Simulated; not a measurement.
# H4PtNa2, LDA: a self-consistent calculation at fixed positions

Program: an electronic-structure code (development build), plane waves with its own PAW datasets. The cell is strained, with displaced atoms. It was generated, and needn't be a real material.

## Input

Lengths are in Å, energies in eV and positions fractional. Keys for the starting density, mixing and convergence are left out.

```yaml
crystal:
  lattice:
    - [-2.686916, 2.685968, 3.486287]
    - [2.679708, -2.694839, 3.487577]
    - [2.699643, 2.707566, -3.493162]
  atoms:
    - { symbol: H, position: [0.215356, 0.222252, 0.446582] }
    - { symbol: H, position: [0.226439, 0.780242, 0.009133] }
    - { symbol: H, position: [0.78477, 0.796501, 0.572806] }
    - { symbol: H, position: [0.774361, 0.218157, 0.981185] }
    - { symbol: Pt, position: [0.998415, 0.002495, 0.994352] }
    - { symbol: Na, position: [0.751033, 0.266482, 0.497467] }
    - { symbol: Na, position: [0.231961, 0.748072, 0.491856] }
kpoints:
  mp_grid: { grid: [4, 4, 5], shift: [0.0, 0.0, 0.0] }
magnetization:
  spin_polarized: false
scf:
  occupations: { method: methfessel_paxton, width: 0.1628 }
  lower_state_search: "off"
hamiltonian:
  pseudopotentials: { kind: paw }
  xc: lda
total_charge: -1
basis:
  ecutwfc: 420
```

## Result

- Free energy: -15238.1637 eV per cell, -2176.8805 eV per atom (its zero depends on the PAW datasets)
- Energy extrapolated to zero smearing: -15238.1641 eV per cell
- Valence electrons: 41
- k-points at the start of the run: 42
- Spin: not polarised

Electrons near each atom are the smooth valence density's integral over a sphere (radii in Å: H 0.66, Pt 1.40, Na 1.40). The spheres may overlap, only waves up to 11 Å⁻¹ are summed, and the values aren't ionic charges.

| Atom | Electrons |
|---|---|
| H 1 | 0.66 |
| H 2 | 0.66 |
| H 3 | 0.71 |
| H 4 | 0.68 |
| Pt 5 | 17.40 |
| Na 6 | 8.32 |
| Na 7 | 8.32 |

Long-wave Fourier components of the smooth valence density, as its integral over the cell times exp(-iG·r), in electrons:

| h k l | d, Å | Re | Im |
|---|---|---|---|
| 0 1 -1 | 4.272 | 15.0 | -0.76 |
| 1 0 -1 | 4.264 | 14.0 | -0.36 |
| 1 0 0 | 4.261 | 15.4 | 0.17 |
| 0 1 0 | 4.255 | 13.8 | -0.20 |
| 0 0 1 | 3.818 | -1.17 | 0.13 |
| 1 -1 0 | 3.800 | -1.16 | -0.99 |
| 1 1 -1 | 3.487 | 1.14 | -0.18 |
| 1 -1 1 | 2.697 | 19.9 | 2.27 |
| 1 -1 -1 | 2.690 | 20.0 | 0.64 |
| 1 1 -2 | 2.579 | 21.5 | -1.58 |
| 1 1 0 | 2.571 | 21.5 | 0.12 |
| 0 2 -1 | 2.570 | 21.4 | -2.19 |
| 2 0 -1 | 2.569 | 21.5 | 0.87 |
| 0 1 -2 | 2.285 | 6.96 | -0.70 |

This state isn't known to be the ground state.
